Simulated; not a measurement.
# HGa2Ce, PBE: a self-consistent calculation at fixed positions

Program: an electronic-structure code (development build), plane waves with its own PAW datasets. The cell is a known structure type with other elements put in, then strained and with its atoms displaced. It was generated, and needn't be a real material.

## Input

Lengths are in Å, energies in eV and positions fractional. Keys for the starting density, mixing and convergence are left out.

```yaml
crystal:
  lattice:
    - [4.288179, -0.001, 0.136362]
    - [-2.144956, 3.785353, -0.129257]
    - [0.158751, -0.082103, 4.681531]
  atoms:
    - { symbol: H, position: [0.641858, 0.332141, 0.930491] }
    - { symbol: Ga, position: [0.370823, 0.664417, 0.434976] }
    - { symbol: Ga, position: [0.666749, 0.307281, 0.559747] }
    - { symbol: Ce, position: [0.004984, 0.005299, 0.99495], spin: 4.2 }
kpoints:
  mp_grid: { grid: [5, 5, 4], shift: [0.5, 0.5, 0.5] }
magnetization:
  spin_polarized: true
scf:
  occupations: { method: methfessel_paxton, width: 0.0464 }
  lower_state_search: "off"
hamiltonian:
  pseudopotentials: { kind: paw }
  xc: pbe
basis:
  ecutwfc: 420
```

## Result

- Free energy: -14159.1835 eV per cell, -3539.7959 eV per atom (its zero depends on the PAW datasets)
- Valence electrons: 39
- Spin: collinear
- Total spin moment of the cell: about 1.0 μB

Electrons near each atom are the smooth valence density's integral over a sphere (radii in Å: H 0.66, Ga 1.40, Ce 1.40). The spheres may overlap, only waves up to 11 Å⁻¹ are summed, and the values aren't ionic charges. The spin moments are the program's own, from other spheres that don't overlap.

| Atom | Electrons | Spin moment, μB |
|---|---|---|
| H 1 | 0.66 | 0.00 |
| Ga 2 | 12.14 | -0.01 |
| Ga 3 | 12.22 | 0.00 |
| Ce 4 | 9.29 | 0.86 |

Long-wave Fourier components of the smooth valence density, as its integral over the cell times exp(-iG·r), in electrons:

| h k l | d, Å | Re | Im |
|---|---|---|---|
| 0 0 1 | 4.672 | -11.8 | 0.24 |
| 0 1 0 | 3.783 | -2.93 | -1.62 |
| 1 0 0 | 3.728 | -6.37 | 1.77 |
| 1 -1 0 | 3.724 | -3.25 | 1.28 |
| 1 -1 1 | 3.023 | 18.4 | -3.16 |
| 0 1 -1 | 2.990 | 4.96 | -0.64 |
| 1 0 1 | 2.974 | 8.30 | -0.14 |
| 0 1 1 | 2.893 | 17.4 | 0.78 |
| 1 0 -1 | 2.858 | 19.0 | -1.71 |
| 1 -1 -1 | 2.813 | 5.05 | -0.90 |
| 0 0 2 | 2.336 | 14.0 | 0.93 |
| 1 1 0 | 2.174 | 17.0 | -0.47 |
| 1 -2 0 | 2.172 | 16.7 | -4.13 |
| 2 -1 0 | 2.140 | 16.1 | -4.49 |

This state isn't known to be the ground state. An open f shell has many self-consistent states, and a run often ends in a higher one.
